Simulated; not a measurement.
# InNHo3, r2SCAN with spin-orbit coupling: a self-consistent calculation at fixed positions

Program: an electronic-structure code (development build), plane waves with its own PAW datasets. The cell matches entry 1533899 of the Crystallography Open Database, at 1.018 times its volume per atom.

## Input

Lengths are in Å, energies in eV and positions fractional. Keys for the starting density, mixing and convergence are left out.

```yaml
crystal:
  lattice:
    - [4.789174, 0.0, 0.0]
    - [0.0, 4.789174, 0.0]
    - [0.0, 0.0, 4.789174]
  atoms:
    - { symbol: In, position: [0.0, 0.0, 0.0] }
    - { symbol: "N", position: [0.5, 0.5, 0.5] }
    - { symbol: Ho, position: [0.5, 0.5, 0.0], spin: 4, spin_axis: [0.0, 0.0, 1.0] }
    - { symbol: Ho, position: [0.0, 0.5, 0.5], spin: -4, spin_axis: [0.0, 0.0, 1.0] }
    - { symbol: Ho, position: [0.5, 0.0, 0.5], spin: 4, spin_axis: [0.0, 0.0, 1.0] }
kpoints:
  mp_grid: { grid: [4, 4, 4], shift: [0.5, 0.5, 0.5] }
magnetization:
  noncollinear: true
  spin_orbit: true
scf:
  occupations: { method: gaussian, width: 0.2014 }
hamiltonian:
  pseudopotentials: { kind: paw_fr }
  xc: r2scan
basis:
  ecutwfc: 500
```

## Result

- Free energy: -39925.2006 eV per cell, -7985.0401 eV per atom (its zero depends on the PAW datasets)
- Energy extrapolated to zero smearing: -39925.1393 eV per cell
- Valence electrons: 81
- k-points at the start of the run: 8
- Spin: spinor wavefunctions
- Total spin moment of the cell: about (0.0, 0.0, 3.9) μB

Electrons near each atom are the smooth valence density's integral over a sphere (radii in Å: In 1.40, N 1.02, Ho 1.40). The spheres may overlap, only waves up to 11 Å⁻¹ are summed, and the values aren't ionic charges. The spin moments are the program's own, under a smooth weight round each atom that overlaps its neighbours', so an atom can show some of a neighbour's spin and they needn't add up to the total.

| Atom | Electrons | Spin moment (x, y, z), μB |
|---|---|---|
| In 1 | 11.58 | 0.00, 0.00, -0.01 |
| N 2 | 4.92 | 0.00, 0.00, 0.02 |
| Ho 3 | 18.87 | 0.00, 0.00, 3.73 |
| Ho 4 | 18.89 | 0.00, 0.00, -3.65 |
| Ho 5 | 18.89 | 0.00, 0.00, 3.65 |

Long-wave Fourier components of the smooth valence density, as its integral over the cell times exp(-iG·r), in electrons:

| h k l | d, Å | Re | Im |
|---|---|---|---|
| 0 0 1 | 4.789 | -11.1 | 0.00 |
| 0 1 0 | 4.789 | -11.1 | 0.00 |
| 1 0 0 | 4.789 | -11.1 | 0.00 |
| 0 1 1 | 3.386 | -2.25 | 0.00 |
| 0 1 -1 | 3.386 | -2.25 | 0.00 |
| 1 0 1 | 3.386 | -2.25 | 0.00 |
| 1 0 -1 | 3.386 | -2.25 | 0.00 |
| 1 1 0 | 3.386 | -2.30 | 0.00 |
| 1 -1 0 | 3.386 | -2.30 | 0.00 |
| 1 1 1 | 2.765 | 41.7 | 0.00 |
| 1 1 -1 | 2.765 | 41.7 | 0.00 |
| 1 -1 1 | 2.765 | 41.7 | 0.00 |
| 1 -1 -1 | 2.765 | 41.7 | 0.00 |
| 0 0 2 | 2.395 | 42.5 | 0.00 |

This state isn't known to be the ground state. An open f shell has many self-consistent states, and a run often ends in a higher one.
